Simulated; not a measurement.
# Se4CrV2, LDA with spin-orbit coupling: a self-consistent calculation at fixed positions

Program: an electronic-structure code (development build), plane waves with its own PAW datasets. The cell is a known structure type with other elements put in, at an estimated volume. It was generated, and needn't be a real material.

## Input

Lengths are in Å, energies in eV and positions fractional. Keys for the starting density, mixing and convergence are left out.

```yaml
crystal:
  lattice:
    - [0.0, 3.429591, 0.0]
    - [3.915536, -1.714795, 5.413591]
    - [2.995862, 0.0, -5.413591]
  atoms:
    - { symbol: Se, position: [0.6353, 0.2706, 0.9746] }
    - { symbol: Se, position: [0.3647, 0.7294, 0.0254] }
    - { symbol: Cr, position: [0.0, 0.0, 0.0], spin: 3, spin_axis: [0.4842, 0.0, -0.87496] }
    - { symbol: Se, position: [0.899, 0.798, 0.554] }
    - { symbol: Se, position: [0.101, 0.202, 0.446] }
    - { symbol: V, position: [0.2575, 0.515, 0.32], spin: 2, spin_axis: [0.4842, 0.0, -0.87496] }
    - { symbol: V, position: [0.7425, 0.485, 0.68], spin: 2, spin_axis: [0.4842, 0.0, -0.87496] }
kpoints:
  mp_grid: { grid: [6, 3, 3], shift: [0.0, 0.5, 0.0] }
magnetization:
  noncollinear: true
  spin_orbit: true
scf:
  occupations: { method: cold, width: 0.0882 }
hamiltonian:
  pseudopotentials: { kind: paw_fr }
  xc: lda
basis:
  ecutwfc: 420
```

## Result

- Free energy: -30581.9770 eV per cell, -4368.8539 eV per atom (its zero depends on the PAW datasets)
- Energy extrapolated to zero smearing: -30581.9764 eV per cell
- Valence electrons: 104
- k-points at the start of the run: 28
- Spin: spinor wavefunctions
- Total spin moment of the cell: about (2.7, -0.3, -1.6) μB

Electrons near each atom are the smooth valence density's integral over a sphere (radii in Å: Se 1.40, Cr 1.40, V 1.40). The spheres may overlap, only waves up to 11 Å⁻¹ are summed, and the values aren't ionic charges. The spin moments are the program's own, under a smooth weight round each atom that overlaps its neighbours', so an atom can show some of a neighbour's spin and they needn't add up to the total.

| Atom | Electrons | Spin moment (x, y, z), μB |
|---|---|---|
| Se 1 | 15.09 | 0.00, 0.00, 0.00 |
| Se 2 | 15.09 | 0.00, 0.00, 0.00 |
| Cr 3 | 13.41 | 2.18, -0.28, -1.29 |
| Se 4 | 15.15 | 0.00, 0.00, 0.00 |
| Se 5 | 15.15 | 0.00, 0.00, 0.00 |
| V 6 | 12.21 | 0.11, -0.01, -0.05 |
| V 7 | 12.21 | 0.11, -0.01, -0.05 |

Long-wave Fourier components of the smooth valence density, as the integral over the cell of the density times exp(-iG·r), in electrons:

| h k l | d, Å | Re | Im |
|---|---|---|---|
| 0 1 0 | 6.047 | -5.48 | 0.00 |
| 0 0 1 | 5.600 | 3.86 | 0.00 |
| 0 1 -1 | 5.414 | 12.8 | 0.00 |
| 0 1 1 | 3.443 | 6.12 | 0.00 |
| 0 2 -1 | 3.314 | 6.64 | 0.00 |
| 1 -1 0 | 3.300 | 12.4 | 0.00 |
| 1 0 0 | 3.300 | 12.4 | 0.00 |
| 0 1 -2 | 3.091 | 3.68 | 0.00 |
| 0 2 0 | 3.024 | -13.4 | 0.00 |
| 1 0 -1 | 2.999 | 0.94 | 0.00 |
| 1 -1 1 | 2.999 | 0.94 | 0.00 |
| 0 0 2 | 2.800 | 34.8 | 0.00 |
| 1 0 1 | 2.709 | -39.8 | 0.00 |
| 1 -1 -1 | 2.709 | -39.8 | 0.00 |

This state isn't known to be the ground state.
